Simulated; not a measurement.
# Bi2O4IBa, a composed functional: a self-consistent calculation at fixed positions

Program: an electronic-structure code (development build), plane waves with its own PAW datasets. The cell is a known structure type with other elements put in, at an estimated volume. It was generated, and needn't be a real material.

## Input

Lengths are in Å, energies in eV and positions fractional. Keys for the starting density, mixing and convergence are left out.

```yaml
crystal:
  lattice:
    - [3.950856, 0.0, 0.0]
    - [0.0, 3.950856, 0.0]
    - [0.0, 0.0, 9.626593]
  atoms:
    - { symbol: Bi, position: [0.5, 0.5, 0.7386] }
    - { symbol: Bi, position: [0.5, 0.5, 0.2614] }
    - { symbol: O, position: [0.5, 0.0, 0.855] }
    - { symbol: O, position: [0.0, 0.5, 0.855] }
    - { symbol: O, position: [0.5, 0.0, 0.145] }
    - { symbol: O, position: [0.0, 0.5, 0.145] }
    - { symbol: I, position: [0.0, 0.0, 0.5] }
    - { symbol: Ba, position: [0.0, 0.0, 0.0] }
kpoints:
  mp_grid: { grid: [5, 5, 2], shift: [0.5, 0.5, 0.0] }
magnetization:
  spin_polarized: false
scf:
  occupations: { method: gaussian, width: 0.1499 }
  lower_state_search: "off"
hamiltonian:
  pseudopotentials: { kind: paw }
  xc: { exchange: rpbe, correlation: lda }
basis:
  ecutwfc: 420
```

## Result

- Free energy: -40933.1170 eV per cell, -5116.6396 eV per atom (its zero depends on the PAW datasets)
- Energy extrapolated to zero smearing: -40933.0667 eV per cell
- Valence electrons: 81
- k-points at the start of the run: 12
- Spin: not polarised

Electrons near each atom are the smooth valence density's integral over a sphere (radii in Å: Bi 1.40, O 0.95, I 1.40, Ba 1.40). The spheres may overlap, only waves up to 11 Å⁻¹ are summed, and the values aren't ionic charges.

| Atom | Electrons |
|---|---|
| Bi 1 | 12.69 |
| Bi 2 | 12.69 |
| O 3 | 5.70 |
| O 4 | 5.70 |
| O 5 | 5.70 |
| O 6 | 5.70 |
| I 7 | 15.20 |
| Ba 8 | 7.74 |

Long-wave Fourier components of the smooth valence density, as its integral over the cell times exp(-iG·r), in electrons:

| h k l | d, Å | Re | Im |
|---|---|---|---|
| 0 0 1 | 9.627 | 5.29 | 0.00 |
| 0 0 2 | 4.813 | -7.41 | 0.00 |
| 0 1 0 | 3.951 | -1.96 | 0.00 |
| 1 0 0 | 3.951 | -1.96 | 0.00 |
| 0 1 1 | 3.655 | -5.47 | 0.00 |
| 0 1 -1 | 3.655 | -5.47 | 0.00 |
| 1 0 1 | 3.655 | -5.47 | 0.00 |
| 1 0 -1 | 3.655 | -5.47 | 0.00 |
| 0 0 3 | 3.209 | -20.5 | 0.00 |
| 0 1 2 | 3.054 | 29.9 | 0.00 |
| 0 1 -2 | 3.054 | 29.9 | 0.00 |
| 1 0 2 | 3.054 | 29.9 | 0.00 |
| 1 0 -2 | 3.054 | 29.9 | 0.00 |
| 1 1 0 | 2.794 | 9.74 | 0.00 |

This state isn't known to be the ground state.
